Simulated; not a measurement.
# B4Cl4Te4, r2SCAN: a self-consistent calculation at fixed positions

Program: an electronic-structure code (development build), plane waves with its own PAW datasets. The cell is a known structure type with other elements put in, at an estimated volume. It was generated, and needn't be a real material.

## Input

Lengths are in Å, energies in eV and positions fractional. Keys for the starting density, mixing and convergence are left out.

```yaml
crystal:
  lattice:
    - [5.641725, 0.0, 0.0]
    - [0.0, 13.946206, 0.0]
    - [0.0, 0.0, 3.935325]
  atoms:
    - { symbol: B, position: [0.0208, 0.3135, 0.0] }
    - { symbol: B, position: [0.9792, 0.6865, 0.0] }
    - { symbol: B, position: [0.5208, 0.1865, 0.5] }
    - { symbol: B, position: [0.4792, 0.8135, 0.5] }
    - { symbol: Cl, position: [0.2636, 0.428, 0.0] }
    - { symbol: Cl, position: [0.7364, 0.572, 0.0] }
    - { symbol: Cl, position: [0.7636, 0.072, 0.5] }
    - { symbol: Cl, position: [0.2364, 0.928, 0.5] }
    - { symbol: Te, position: [0.245, 0.1563, 0.0] }
    - { symbol: Te, position: [0.755, 0.8437, 0.0] }
    - { symbol: Te, position: [0.745, 0.3437, 0.5] }
    - { symbol: Te, position: [0.255, 0.6563, 0.5] }
kpoints:
  mp_grid: { grid: [3, 2, 5], shift: [0.5, 0.0, 0.0] }
magnetization:
  spin_polarized: false
scf:
  occupations: { method: fermi_dirac }
  lower_state_search: "off"
hamiltonian:
  pseudopotentials: { kind: paw }
  xc: r2scan
basis:
  ecutwfc: 500
```

## Result

- Free energy: -32939.4472 eV per cell, -2744.9539 eV per atom (its zero depends on the PAW datasets)
- Energy extrapolated to zero smearing: -32939.4472 eV per cell
- Valence electrons: 104
- k-points at the start of the run: 12
- Spin: not polarised

Electrons near each atom are the smooth valence density's integral over a sphere (radii in Å: B 1.15, Cl 1.28, Te 1.40). The spheres may overlap, only waves up to 11 Å⁻¹ are summed, and the values aren't ionic charges.

| Atom | Electrons |
|---|---|
| B 1 | 2.27 |
| B 2 | 2.27 |
| B 3 | 2.27 |
| B 4 | 2.27 |
| Cl 5 | 6.16 |
| Cl 6 | 6.16 |
| Cl 7 | 6.16 |
| Cl 8 | 6.16 |
| Te 9 | 13.94 |
| Te 10 | 13.94 |
| Te 11 | 13.94 |
| Te 12 | 13.94 |

Long-wave Fourier components of the smooth valence density, as its integral over the cell times exp(-iG·r), in electrons:

| h k l | d, Å | Re | Im |
|---|---|---|---|
| 0 2 0 | 6.973 | -13.4 | 0.00 |
| 1 1 0 | 5.230 | -0.74 | 0.00 |
| 1 -1 0 | 5.230 | -0.74 | 0.00 |
| 1 2 0 | 4.386 | -27.7 | 0.00 |
| 1 -2 0 | 4.386 | 27.7 | 0.00 |
| 0 1 1 | 3.787 | 5.91 | 0.00 |
| 0 1 -1 | 3.787 | 5.91 | 0.00 |
| 1 3 0 | 3.588 | 4.70 | 0.00 |
| 1 -3 0 | 3.588 | 4.70 | 0.00 |
| 0 4 0 | 3.487 | -33.5 | 0.00 |
| 1 0 1 | 3.228 | 5.54 | 0.00 |
| 1 0 -1 | 3.228 | 5.54 | 0.00 |
| 1 1 1 | 3.145 | -39.4 | 0.00 |
| 1 1 -1 | 3.145 | -39.4 | 0.00 |

This state isn't known to be the ground state.
